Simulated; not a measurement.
# Se6Ga4, r2SCAN +U: a self-consistent calculation at fixed positions

Program: an electronic-structure code (development build), plane waves with its own PAW datasets. The cell is a known structure type with other elements put in, at an estimated volume. It was generated, and needn't be a real material.

## Input

Lengths are in Å, energies in eV and positions fractional. Keys for the starting density, mixing and convergence are left out.

```yaml
crystal:
  lattice:
    - [0.0, 6.904025, 0.0]
    - [5.991011, -3.452013, 0.0]
    - [3.87879, 0.0, -6.429956]
  atoms:
    - { symbol: Se, position: [0.75, 0.3334, 0.0] }
    - { symbol: Se, position: [0.5834, 0.3334, 0.5] }
    - { symbol: Se, position: [0.0833, 0.0, 0.0] }
    - { symbol: Se, position: [0.9167, 0.0, 0.5] }
    - { symbol: Se, position: [0.4166, 0.6666, 0.0] }
    - { symbol: Se, position: [0.25, 0.6666, 0.5] }
    - { symbol: Ga, position: [0.4583, 0.0832, 0.875] }
    - { symbol: Ga, position: [0.6249, 0.0832, 0.375] }
    - { symbol: Ga, position: [0.125, 0.4166, 0.875] }
    - { symbol: Ga, position: [0.2916, 0.4166, 0.375] }
kpoints:
  mp_grid: { grid: [3, 4, 3], shift: [0.5, 0.5, 0.0] }
magnetization:
  spin_polarized: false
scf:
  occupations: { method: fermi_dirac }
  lower_state_search: "off"
hamiltonian:
  pseudopotentials: { kind: paw }
  xc: r2scan
  hubbard:
    projectors: all-electron-ortho-atomic
    sites: [{ species: Ga, l: d, u_eff: 8.99 }]
basis:
  ecutwfc: 500
```

## Result

- Free energy: -48036.2343 eV per cell, -4803.6234 eV per atom (its zero depends on the PAW datasets)
- Energy extrapolated to zero smearing: -48036.2338 eV per cell
- Valence electrons: 148
- k-points at the start of the run: 18
- Spin: not polarised

Electrons near each atom are the smooth valence density's integral over a sphere (radii in Å: Se 1.40, Ga 1.40). The spheres may overlap, only waves up to 11 Å⁻¹ are summed, and the values aren't ionic charges.

| Atom | Electrons |
|---|---|
| Se 1 | 15.10 |
| Se 2 | 15.10 |
| Se 3 | 14.97 |
| Se 4 | 14.97 |
| Se 5 | 15.09 |
| Se 6 | 15.09 |
| Ga 7 | 12.06 |
| Ga 8 | 12.06 |
| Ga 9 | 12.05 |
| Ga 10 | 12.05 |

Eigenvalues of the Hubbard occupation matrices (for one spin):

- Ga 7 3d: 1.00 1.00 1.00 1.00 1.00
- Ga 8 3d: 1.00 1.00 1.00 1.00 1.00
- Ga 9 3d: 1.00 1.00 1.00 1.00 1.00
- Ga 10 3d: 1.00 1.00 1.00 1.00 1.00

Long-wave Fourier components of the smooth valence density, as its integral over the cell times exp(-iG·r), in electrons:

| h k l | d, Å | Re | Im |
|---|---|---|---|
| 1 0 0 | 5.728 | -13.6 | -13.9 |
| 1 -1 0 | 5.728 | -13.6 | 13.9 |
| 0 1 0 | 5.130 | 0.30 | -22.1 |
| 1 -1 -1 | 5.063 | -11.0 | -0.18 |
| 1 0 1 | 5.063 | 11.0 | -0.18 |
| 1 0 -1 | 3.771 | -0.02 | -9.98 |
| 1 -1 1 | 3.771 | 0.02 | -9.98 |
| 0 1 2 | 3.724 | 19.7 | -0.01 |
| 1 1 1 | 3.457 | 0.00 | -54.9 |
| 1 -2 -1 | 3.457 | 0.00 | -54.9 |
| 2 -1 0 | 3.452 | 54.9 | 0.00 |
| 1 0 2 | 3.229 | 11.2 | -11.3 |
| 1 -1 -2 | 3.229 | 11.2 | 11.3 |
| 0 0 2 | 3.215 | 68.3 | 37.5 |

This state isn't known to be the ground state.
